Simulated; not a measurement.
# CuO6TeBa2, PBE: a self-consistent calculation at fixed positions

Program: an electronic-structure code (development build), plane waves with its own PAW datasets. The cell is strained, with displaced atoms. It was generated, and needn't be a real material.

## Input

Lengths are in Å, energies in eV and positions fractional. Keys for the starting density, mixing and convergence are left out.

```yaml
crystal:
  lattice:
    - [0.003205, 5.842236, 0.040047]
    - [5.628212, 0.003205, -0.018898]
    - [2.830317, 2.891765, -4.480655]
  atoms:
    - { symbol: Cu, position: [0.967353, 0.990605, 0.01476] }
    - { symbol: O, position: [0.272868, 0.235255, 0.996358] }
    - { symbol: O, position: [0.245769, 0.697308, 0.049651] }
    - { symbol: O, position: [0.758624, 0.710319, 0.009368] }
    - { symbol: O, position: [0.744184, 0.226323, 0.005267] }
    - { symbol: Te, position: [0.492456, 0.476323, 0.013293] }
    - { symbol: O, position: [0.255134, 0.272359, 0.47233] }
    - { symbol: O, position: [0.719651, 0.724943, 0.584893] }
    - { symbol: Ba, position: [0.753921, 0.287918, 0.476971] }
    - { symbol: Ba, position: [0.234355, 0.77743, 0.472743] }
kpoints:
  mp_grid: { grid: [4, 4, 4], shift: [0.5, 0.0, 0.0] }
magnetization:
  spin_polarized: false
scf:
  occupations: { method: fermi_dirac, width: 0.1312 }
  lower_state_search: "off"
hamiltonian:
  pseudopotentials: { kind: paw }
  xc: pbe
basis:
  ecutwfc: 420
```

## Result

- Free energy: -28910.5288 eV per cell, -2891.0529 eV per atom (its zero depends on the PAW datasets)
- Energy extrapolated to zero smearing: -28910.4189 eV per cell
- Valence electrons: 91
- k-points at the start of the run: 32
- Spin: not polarised

Electrons near each atom are the smooth valence density's integral over a sphere (radii in Å: Cu 1.40, O 0.95, Te 1.40, Ba 1.40). The spheres may overlap, only waves up to 11 Å⁻¹ are summed, and the values aren't ionic charges.

| Atom | Electrons |
|---|---|
| Cu 1 | 18.56 |
| O 2 | 5.69 |
| O 3 | 5.70 |
| O 4 | 5.66 |
| O 5 | 5.68 |
| Te 6 | 14.97 |
| O 7 | 5.60 |
| O 8 | 5.69 |
| Ba 9 | 7.38 |
| Ba 10 | 7.40 |

Long-wave Fourier components of the smooth valence density, as its integral over the cell times exp(-iG·r), in electrons:

| h k l | d, Å | Re | Im |
|---|---|---|---|
| 1 0 0 | 4.928 | 3.11 | 2.78 |
| 1 0 1 | 4.867 | -0.80 | 2.63 |
| 0 1 1 | 4.783 | 3.01 | -0.99 |
| 0 1 0 | 4.755 | 0.77 | -1.12 |
| 0 0 1 | 4.491 | 27.9 | -4.59 |
| 1 1 1 | 4.056 | 26.7 | 3.63 |
| 1 -1 0 | 4.051 | 27.0 | -1.24 |
| 1 -1 -1 | 3.030 | 21.5 | -0.21 |
| 1 1 0 | 3.017 | 20.7 | 5.43 |
| 1 1 2 | 3.003 | 22.2 | 3.62 |
| 1 -1 1 | 2.987 | 21.8 | 3.39 |
| 2 0 1 | 2.921 | 20.2 | 8.78 |
| 0 2 1 | 2.814 | 20.5 | -6.07 |
| 1 0 -1 | 2.679 | 8.62 | 4.17 |

This state isn't known to be the ground state.
